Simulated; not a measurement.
# Pb16Pt4N, RPBE: a self-consistent calculation at fixed positions

Program: an electronic-structure code (development build), plane waves with its own PAW datasets. The cell is a crystal's, with a point defect. It was generated, and needn't be a real material. It carries a charge of -1 e.

## Input

Lengths are in Å, energies in eV and positions fractional. Keys for the starting density, mixing and convergence are left out.

```yaml
crystal:
  lattice:
    - [6.652879, -0.045132, -0.056571]
    - [-0.09588, 6.467447, 6.06476]
    - [-0.005616, -6.4394, 6.033494]
  atoms:
    - { symbol: Pb, position: [0.185613, 0.982306, 0.28619] }
    - { symbol: Pb, position: [0.143266, 0.453029, 0.799802] }
    - { symbol: Pb, position: [0.335139, 0.234573, 0.013224] }
    - { symbol: Pb, position: [0.343048, 0.722924, 0.561762] }
    - { symbol: Pb, position: [0.838241, 0.802658, 0.464178] }
    - { symbol: Pb, position: [0.849782, 0.311861, 0.976825] }
    - { symbol: Pb, position: [0.665065, 0.017642, 0.176] }
    - { symbol: Pb, position: [0.67803, 0.557699, 0.725095] }
    - { symbol: Pb, position: [0.17979, 0.530629, 0.225416] }
    - { symbol: Pb, position: [0.169122, 0.012958, 0.733772] }
    - { symbol: Pb, position: [0.3664, 0.266284, 0.44943] }
    - { symbol: Pb, position: [0.32382, 0.776016, 0.966058] }
    - { symbol: Pb, position: [0.826521, 0.673489, 0.021154] }
    - { symbol: Pb, position: [0.82989, 0.208513, 0.554156] }
    - { symbol: Pb, position: [0.640929, 0.470907, 0.271261] }
    - { symbol: Pb, position: [0.670714, 0.967016, 0.760381] }
    - { symbol: Pt, position: [0.958663, 0.99932, 0.994387] }
    - { symbol: Pt, position: [0.048334, 0.500259, 0.482455] }
    - { symbol: Pt, position: [0.477485, 0.738984, 0.239337] }
    - { symbol: Pt, position: [0.474451, 0.217857, 0.731116] }
    - { symbol: "N", position: [0.954406, 0.185816, 0.237739] }
kpoints:
  mp_grid: { grid: [3, 2, 2], shift: [0.5, 0.5, 0.5] }
magnetization:
  spin_polarized: false
scf:
  occupations: { method: fermi_dirac }
  lower_state_search: "off"
hamiltonian:
  pseudopotentials: { kind: paw }
  xc: rpbe
total_charge: -1
basis:
  ecutwfc: 420
```

## Result

- Free energy: -241260.0589 eV per cell, -11488.5742 eV per atom (its zero depends on the PAW datasets)
- Energy extrapolated to zero smearing: -241259.8960 eV per cell
- Valence electrons: 302
- k-points at the start of the run: 6
- Spin: not polarised

Electrons near each atom are the smooth valence density's integral over a sphere (radii in Å: Pb 1.40, Pt 1.40, N 1.02). The spheres may overlap, only waves up to 11 Å⁻¹ are summed, and the values aren't ionic charges.

| Atom | Electrons |
|---|---|
| Pb 1 | 12.05 |
| Pb 2 | 12.12 |
| Pb 3 | 12.11 |
| Pb 4 | 12.07 |
| Pb 5 | 12.02 |
| Pb 6 | 12.10 |
| Pb 7 | 12.17 |
| Pb 8 | 12.06 |
| Pb 9 | 12.25 |
| Pb 10 | 12.17 |
| Pb 11 | 12.12 |
| Pb 12 | 12.10 |
| Pb 13 | 12.10 |
| Pb 14 | 12.04 |
| Pb 15 | 12.10 |
| Pb 16 | 12.17 |
| Pt 17 | 17.12 |
| Pt 18 | 17.07 |
| Pt 19 | 17.17 |
| Pt 20 | 17.20 |
| N 21 | 4.47 |

Long-wave Fourier components of the smooth valence density, as the integral over the cell of the density times exp(-iG·r), in electrons:

| h k l | d, Å | Re | Im |
|---|---|---|---|
| 0 1 0 | 8.846 | 1.98 | -2.47 |
| 0 0 1 | 8.806 | 6.25 | -0.98 |
| 1 0 0 | 6.652 | 0.61 | -3.98 |
| 0 1 -1 | 6.453 | -1.55 | -7.25 |
| 0 1 1 | 6.048 | 43.5 | 7.99 |
| 1 -1 0 | 5.373 | -1.12 | 10.9 |
| 1 0 -1 | 5.315 | 7.03 | 7.63 |
| 1 0 1 | 5.300 | 2.02 | 7.28 |
| 1 1 0 | 5.262 | -3.16 | 0.54 |
| 1 -1 1 | 4.664 | 26.9 | -0.92 |
| 1 1 -1 | 4.600 | 21.0 | 0.69 |
| 1 -1 -1 | 4.513 | -6.32 | 4.89 |
| 1 1 1 | 4.438 | -2.68 | -18.1 |
| 0 2 0 | 4.423 | 3.39 | -9.31 |

This state isn't known to be the ground state.
